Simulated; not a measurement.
# NaBr6YCs2, PBE: a self-consistent calculation at fixed positions

Program: an electronic-structure code (development build), plane waves with its own PAW datasets. The cell is strained, with displaced atoms. It was generated, and needn't be a real material.

## Input

Lengths are in Å, energies in eV and positions fractional. Keys for the starting density, mixing and convergence are left out.

```yaml
crystal:
  lattice:
    - [-0.040551, 5.500639, 5.534154]
    - [5.43536, -0.07171, 5.565313]
    - [5.401625, 5.498063, -0.037975]
  atoms:
    - { symbol: Na, position: [0.503545, 0.500368, 0.498494], spin: 0.1 }
    - { symbol: Br, position: [0.757828, 0.239448, 0.244063], spin: 0.1 }
    - { symbol: Br, position: [0.246446, 0.756367, 0.238239], spin: 0.1 }
    - { symbol: Br, position: [0.23983, 0.75695, 0.763581], spin: 0.1 }
    - { symbol: Br, position: [0.75707, 0.239392, 0.753155], spin: 0.1 }
    - { symbol: Br, position: [0.240433, 0.238817, 0.756983], spin: 0.1 }
    - { symbol: Br, position: [0.76003, 0.759594, 0.240532], spin: 0.1 }
    - { symbol: "Y", position: [0.995524, 0.000647, 0.999463], spin: 0.1 }
    - { symbol: Cs, position: [0.255963, 0.242952, 0.246554], spin: 0.1 }
    - { symbol: Cs, position: [0.757428, 0.750526, 0.748171], spin: 0.1 }
kpoints:
  mp_grid: { grid: [3, 3, 3], shift: [0.0, 0.0, 0.5] }
magnetization:
  spin_polarized: true
scf:
  occupations: { method: fermi_dirac, width: 0.0607 }
hamiltonian:
  pseudopotentials: { kind: paw }
  xc: pbe
basis:
  ecutwfc: 420
total_charge: -1.0
```

## Result

- Free energy: -33386.0916 eV per cell, -3338.6092 eV per atom (its zero depends on the PAW datasets)
- Energy extrapolated to zero smearing: -33386.0594 eV per cell
- Valence electrons: 81
- k-points at the start of the run: 14
- Spin: collinear
- Total spin moment of the cell: about 0.9 μB

Electrons near each atom are the smooth valence density's integral over a sphere (radii in Å: Na 1.40, Br 1.40, Y 1.40, Cs 1.40). The spheres may overlap, only waves up to 11 Å⁻¹ are summed, and the values aren't ionic charges. The spin moments are the program's own, from other spheres that don't overlap.

| Atom | Electrons | Spin moment, μB |
|---|---|---|
| Na 1 | 8.32 | 0.00 |
| Br 2 | 6.20 | 0.00 |
| Br 3 | 6.18 | 0.00 |
| Br 4 | 6.21 | 0.00 |
| Br 5 | 6.19 | 0.00 |
| Br 6 | 6.18 | 0.00 |
| Br 7 | 6.19 | 0.00 |
| Y 8 | 9.22 | 0.28 |
| Cs 9 | 6.70 | 0.01 |
| Cs 10 | 6.70 | 0.01 |

Long-wave Fourier components of the smooth valence density, as its integral over the cell times exp(-iG·r), in electrons:

| h k l | d, Å | Re | Im |
|---|---|---|---|
| 0 1 0 | 6.419 | 3.22 | 0.01 |
| 1 0 0 | 6.372 | 2.67 | 0.42 |
| 0 0 1 | 6.366 | 2.79 | -0.04 |
| 1 1 1 | 6.309 | 2.25 | 0.38 |
| 1 1 0 | 5.568 | 15.1 | 0.47 |
| 1 0 1 | 5.535 | 15.0 | 0.20 |
| 0 1 1 | 5.438 | 15.0 | 0.31 |
| 0 1 -1 | 3.950 | 14.8 | 0.34 |
| 1 -1 0 | 3.906 | 14.7 | -0.31 |
| 2 1 1 | 3.901 | 14.7 | -0.54 |
| 1 0 -1 | 3.893 | 14.7 | -1.10 |
| 1 2 1 | 3.888 | 14.7 | 0.34 |
| 1 1 2 | 3.853 | 14.6 | 0.20 |
| 1 2 0 | 3.363 | -1.77 | 0.32 |

This state isn't known to be the ground state.
